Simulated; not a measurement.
# Ga4Se4, r2SCAN: a self-consistent calculation at fixed positions

Program: an electronic-structure code (development build), plane waves with its own PAW datasets. The cell is a known structure type with other elements put in, at an estimated volume, with no exact symmetry. It was generated, and needn't be a real material.

## Input

Lengths are in Å, energies in eV and positions fractional. Keys for the starting density, mixing and convergence are left out.

```yaml
crystal:
  lattice:
    - [1.91573746, 3.45437035, -0.04265417]
    - [-1.83846085, 3.40975468, -0.00625694]
    - [-0.15736699, -0.12209105, 16.23257007]
  atoms:
    - { symbol: Ga, position: [0.316517, 0.355512, 0.171046] }
    - { symbol: Ga, position: [0.654525, 0.65157, 0.666009] }
    - { symbol: Ga, position: [0.339075, 0.331685, 0.32892] }
    - { symbol: Ga, position: [0.656553, 0.656583, 0.828591] }
    - { symbol: Se, position: [0.339811, 0.349281, 0.596154] }
    - { symbol: Se, position: [0.650258, 0.677848, 0.098327] }
    - { symbol: Se, position: [0.306796, 0.350928, 0.895909] }
    - { symbol: Se, position: [0.693793, 0.654872, 0.401943] }
kpoints:
  mp_grid: { grid: [5, 6, 2], shift: [0.0, 0.0, 0.5] }
magnetization:
  spin_polarized: false
scf:
  occupations: { method: fermi_dirac, width: 0.0157 }
  lower_state_search: "off"
hamiltonian:
  pseudopotentials: { kind: paw }
  xc: r2scan
basis:
  ecutwfc: 500
```

## Result

- Free energy: -37078.6308 eV per cell, -4634.8288 eV per atom (its zero depends on the PAW datasets)
- Energy extrapolated to zero smearing: -37078.6308 eV per cell
- Valence electrons: 116
- k-points at the start of the run: 30
- Spin: not polarised

Electrons near each atom are the smooth valence density's integral over a sphere (radii in Å: Ga 1.40, Se 1.40). The spheres may overlap, only waves up to 11 Å⁻¹ are summed, and the values aren't ionic charges.

| Atom | Electrons |
|---|---|
| Ga 1 | 11.99 |
| Ga 2 | 12.00 |
| Ga 3 | 11.98 |
| Ga 4 | 12.02 |
| Se 5 | 15.07 |
| Se 6 | 15.05 |
| Se 7 | 15.08 |
| Se 8 | 15.05 |

Long-wave Fourier components of the smooth valence density, as the integral over the cell of the density times exp(-iG·r), in electrons:

| h k l | d, Å | Re | Im |
|---|---|---|---|
| 0 0 1 | 16.229 | -0.86 | 0.12 |
| 0 0 2 | 8.114 | -6.78 | 0.00 |
| 0 0 3 | 5.410 | -2.00 | 0.60 |
| 0 0 4 | 4.057 | -57.9 | -2.63 |
| 1 1 0 | 3.431 | -39.8 | -0.12 |
| 1 1 -1 | 3.367 | -7.32 | -4.07 |
| 1 1 1 | 3.347 | 6.31 | 1.14 |
| 1 0 0 | 3.325 | -40.8 | -1.38 |
| 1 0 -1 | 3.273 | 5.01 | -1.12 |
| 0 1 0 | 3.261 | -46.3 | 1.14 |
| 0 0 5 | 3.246 | 1.34 | -2.11 |
| 1 0 1 | 3.242 | -4.23 | -3.44 |
| 0 1 1 | 3.204 | -4.00 | -0.24 |
| 0 1 -1 | 3.191 | 6.00 | 2.63 |

This state isn't known to be the ground state.
